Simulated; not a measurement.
# Cl6C2H2, PBE: a self-consistent calculation at fixed positions

Program: an electronic-structure code (development build), plane waves with its own PAW datasets. The cell is a known structure type with other elements put in, at an estimated volume. It was generated, and needn't be a real material.

## Input

Lengths are in Å, energies in eV and positions fractional. Keys for the starting density, mixing and convergence are left out.

```yaml
crystal:
  lattice:
    - [5.990883, 0.0, 0.0]
    - [-2.995442, 5.188261, 0.0]
    - [0.0, 0.0, 6.787308]
  atoms:
    - { symbol: Cl, position: [0.69166, 0.63432, 0.0] }
    - { symbol: Cl, position: [0.05734, 0.69166, 0.5] }
    - { symbol: Cl, position: [0.36568, 0.05734, 0.0] }
    - { symbol: Cl, position: [0.30834, 0.36568, 0.5] }
    - { symbol: Cl, position: [0.94266, 0.30834, 0.0] }
    - { symbol: Cl, position: [0.63432, 0.94266, 0.5] }
    - { symbol: C, position: [0.6667, 0.3333, 0.08] }
    - { symbol: C, position: [0.3334, 0.6667, 0.58] }
    - { symbol: H, position: [0.6667, 0.3333, 0.231] }
    - { symbol: H, position: [0.3334, 0.6667, 0.731] }
kpoints:
  mp_grid: { grid: [4, 4, 3], shift: [0.0, 0.0, 0.0] }
magnetization:
  spin_polarized: false
scf:
  occupations: { method: fermi_dirac }
  lower_state_search: "off"
hamiltonian:
  pseudopotentials: { kind: paw }
  xc: pbe
basis:
  ecutwfc: 420
```

## Result

- Free energy: -7012.3544 eV per cell, -701.2354 eV per atom (its zero depends on the PAW datasets)
- Energy extrapolated to zero smearing: -7012.3544 eV per cell
- Valence electrons: 52
- k-points at the start of the run: 26
- Spin: not polarised

Electrons near each atom are the smooth valence density's integral over a sphere (radii in Å: Cl 1.28, C 1.06, H 0.66). The spheres may overlap, only waves up to 11 Å⁻¹ are summed, and the values aren't ionic charges.

| Atom | Electrons |
|---|---|
| Cl 1 | 6.28 |
| Cl 2 | 6.28 |
| Cl 3 | 6.28 |
| Cl 4 | 6.28 |
| Cl 5 | 6.28 |
| Cl 6 | 6.28 |
| C 7 | 4.19 |
| C 8 | 4.19 |
| H 9 | 0.96 |
| H 10 | 0.96 |

Long-wave Fourier components of the smooth valence density, as its integral over the cell times exp(-iG·r), in electrons:

| h k l | d, Å | Re | Im |
|---|---|---|---|
| 0 1 0 | 5.188 | -4.94 | 0.00 |
| 1 -1 0 | 5.188 | -4.94 | 0.00 |
| 1 0 0 | 5.188 | -4.94 | 0.00 |
| 0 1 1 | 4.122 | -3.56 | -9.58 |
| 0 1 -1 | 4.122 | 3.56 | -9.58 |
| 1 -1 1 | 4.122 | -3.56 | -9.58 |
| 1 -1 -1 | 4.122 | 3.56 | -9.58 |
| 1 0 1 | 4.122 | 3.56 | 9.58 |
| 1 0 -1 | 4.122 | -3.56 | 9.58 |
| 0 0 2 | 3.394 | 25.0 | -4.75 |
| 1 -2 0 | 2.995 | -3.79 | 0.00 |
| 1 1 0 | 2.995 | -3.79 | 0.00 |
| 2 -1 0 | 2.995 | -3.79 | 0.00 |
| 0 1 2 | 2.840 | -1.07 | 1.83 |

This state isn't known to be the ground state.
